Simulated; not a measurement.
# SnRb2I6, a composed functional: a self-consistent calculation at fixed positions

Program: an electronic-structure code (development build), plane waves with its own PAW datasets. The cell is strained, with displaced atoms. It was generated, and needn't be a real material.

## Input

Lengths are in Å, energies in eV and positions fractional. Keys for the starting density, mixing and convergence are left out.

```yaml
crystal:
  lattice:
    - [-0.046193, 5.814394, 5.671359]
    - [5.911152, -0.071746, 5.696912]
    - [5.851762, 5.780558, -0.012356]
  atoms:
    - { symbol: Sn, position: [0.958667, 0.004646, 0.984949] }
    - { symbol: Rb, position: [0.234545, 0.280463, 0.232155] }
    - { symbol: Rb, position: [0.761816, 0.749282, 0.726159] }
    - { symbol: I, position: [0.773948, 0.249642, 0.261855] }
    - { symbol: I, position: [0.202614, 0.776936, 0.287557] }
    - { symbol: I, position: [0.240096, 0.738044, 0.762182] }
    - { symbol: I, position: [0.745332, 0.28304, 0.712066] }
    - { symbol: I, position: [0.207969, 0.267562, 0.762723] }
    - { symbol: I, position: [0.731652, 0.769581, 0.270302] }
kpoints:
  mp_grid: { grid: [3, 3, 3], shift: [0.0, 0.5, 0.0] }
magnetization:
  spin_polarized: false
scf:
  occupations: { method: cold, width: 0.0517 }
  lower_state_search: "off"
hamiltonian:
  pseudopotentials: { kind: paw }
  xc: { exchange: r2scan, correlation: pbe }
basis:
  ecutwfc: 500
```

## Result

- Free energy: -57767.7719 eV per cell, -6418.6413 eV per atom (its zero depends on the PAW datasets)
- Energy extrapolated to zero smearing: -57767.7719 eV per cell
- Valence electrons: 134
- k-points at the start of the run: 14
- Spin: not polarised

Electrons near each atom are the smooth valence density's integral over a sphere (radii in Å: Sn 1.40, Rb 1.40, I 1.40). The spheres may overlap, only waves up to 11 Å⁻¹ are summed, and the values aren't ionic charges.

| Atom | Electrons |
|---|---|
| Sn 1 | 11.98 |
| Rb 2 | 7.44 |
| Rb 3 | 7.45 |
| I 4 | 15.09 |
| I 5 | 15.10 |
| I 6 | 15.08 |
| I 7 | 15.09 |
| I 8 | 15.08 |
| I 9 | 15.13 |

Long-wave Fourier components of the smooth valence density, as the integral over the cell of the density times exp(-iG·r), in electrons:

| h k l | d, Å | Re | Im |
|---|---|---|---|
| 0 1 0 | 6.765 | 9.22 | -0.23 |
| 1 0 0 | 6.725 | 22.4 | 3.93 |
| 0 0 1 | 6.676 | 3.97 | 1.00 |
| 1 1 1 | 6.656 | 8.27 | 3.82 |
| 0 1 1 | 5.904 | 25.1 | -10.4 |
| 1 0 1 | 5.832 | 26.2 | -3.67 |
| 1 1 0 | 5.690 | 26.1 | 0.79 |
| 1 -1 0 | 4.187 | -4.25 | 5.03 |
| 1 1 2 | 4.112 | -3.93 | 7.35 |
| 1 2 1 | 4.101 | -4.42 | 1.91 |
| 1 0 -1 | 4.093 | -5.13 | -4.00 |
| 0 1 -1 | 4.086 | -3.54 | 4.03 |
| 2 1 1 | 4.060 | -5.68 | -4.25 |
| 0 2 1 | 3.566 | 18.0 | -1.80 |

This state isn't known to be the ground state.
